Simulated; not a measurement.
# Ho2BaNiO5, PBE: a self-consistent calculation at fixed positions

Program: an electronic-structure code (development build), plane waves with its own PAW datasets. The cell matches entry 1006064 of the Crystallography Open Database, at 0.994 times its volume per atom.

## Input

Lengths are in Å, energies in eV and positions fractional. Keys for the starting density, mixing and convergence are left out.

```yaml
crystal:
  lattice:
    - [-1.87341208, 2.86007551, 5.62419811]
    - [1.87341208, -2.86007551, 5.62419811]
    - [1.87341208, 2.86007551, -5.62419811]
  atoms:
    - { symbol: Ho, position: [0.2025, 0.7025, 0.5] }
    - { symbol: Ho, position: [0.7975, 0.2975, 0.5] }
    - { symbol: Ba, position: [0.5, 0.5, 0.0] }
    - { symbol: Ni, position: [0.0, 0.0, 0.0] }
    - { symbol: O, position: [0.3909, 0.1495, 0.2414] }
    - { symbol: O, position: [0.9081, 0.1495, 0.7586] }
    - { symbol: O, position: [0.6091, 0.8505, 0.7586] }
    - { symbol: O, position: [0.0919, 0.8505, 0.2414] }
    - { symbol: O, position: [0.0, 0.5, 0.5] }
kpoints:
  mp_grid: { grid: [4, 5, 6], shift: [0.0, 0.5, 0.5] }
magnetization:
  spin_polarized: true
scf:
  occupations: { method: fermi_dirac, width: 0.0756 }
hamiltonian:
  pseudopotentials: { kind: paw }
  xc: pbe
total_charge: 1
basis:
  ecutwfc: 420
```

## Result

- Free energy: -37288.8739 eV per cell, -4143.2082 eV per atom (its zero depends on the PAW datasets)
- Energy extrapolated to zero smearing: -37288.8276 eV per cell
- Valence electrons: 99
- k-points at the start of the run: 60 (the crystal's symmetry wasn't imposed)
- Spin: collinear
- Total spin moment of the cell: about 6.9 μB

Electrons near each atom are the smooth valence density's integral over a sphere (radii in Å: Ho 1.40, Ba 1.40, Ni 1.38, O 0.95). The spheres may overlap, only waves up to 11 Å⁻¹ are summed, and the values aren't ionic charges. The spin moments are the program's own, from other spheres that don't overlap.

| Atom | Electrons | Spin moment, μB |
|---|---|---|
| Ho 1 | 18.92 | 3.94 |
| Ho 2 | 18.92 | 3.94 |
| Ba 3 | 7.33 | 0.00 |
| Ni 4 | 17.94 | -1.05 |
| O 5 | 5.63 | -0.01 |
| O 6 | 5.63 | -0.01 |
| O 7 | 5.63 | -0.01 |
| O 8 | 5.63 | -0.01 |
| O 9 | 5.75 | 0.01 |

Long-wave Fourier components of the smooth valence density, as its integral over the cell times exp(-iG·r), in electrons:

| h k l | d, Å | Re | Im |
|---|---|---|---|
| 1 1 -1 | 5.624 | -7.51 | 0.00 |
| 0 1 -1 | 5.099 | 25.8 | 0.00 |
| 1 0 0 | 5.099 | 25.8 | 0.00 |
| 1 0 -1 | 3.555 | 7.94 | 0.00 |
| 0 1 0 | 3.555 | 7.95 | 0.00 |
| 1 2 -2 | 3.136 | -8.03 | 0.00 |
| 2 1 -1 | 3.136 | -8.03 | 0.00 |
| 1 -1 0 | 3.134 | -14.0 | 0.00 |
| 0 0 1 | 3.134 | -14.0 | 0.00 |
| 1 -1 1 | 2.860 | 29.1 | 0.00 |
| 2 2 -2 | 2.812 | 15.7 | 0.00 |
| 0 2 -1 | 2.738 | 32.0 | 0.00 |
| 1 1 -2 | 2.738 | 32.0 | 0.00 |
| 2 0 -1 | 2.738 | 32.0 | 0.00 |

This state isn't known to be the ground state. An open f shell has many self-consistent states, and a run often ends in a higher one.
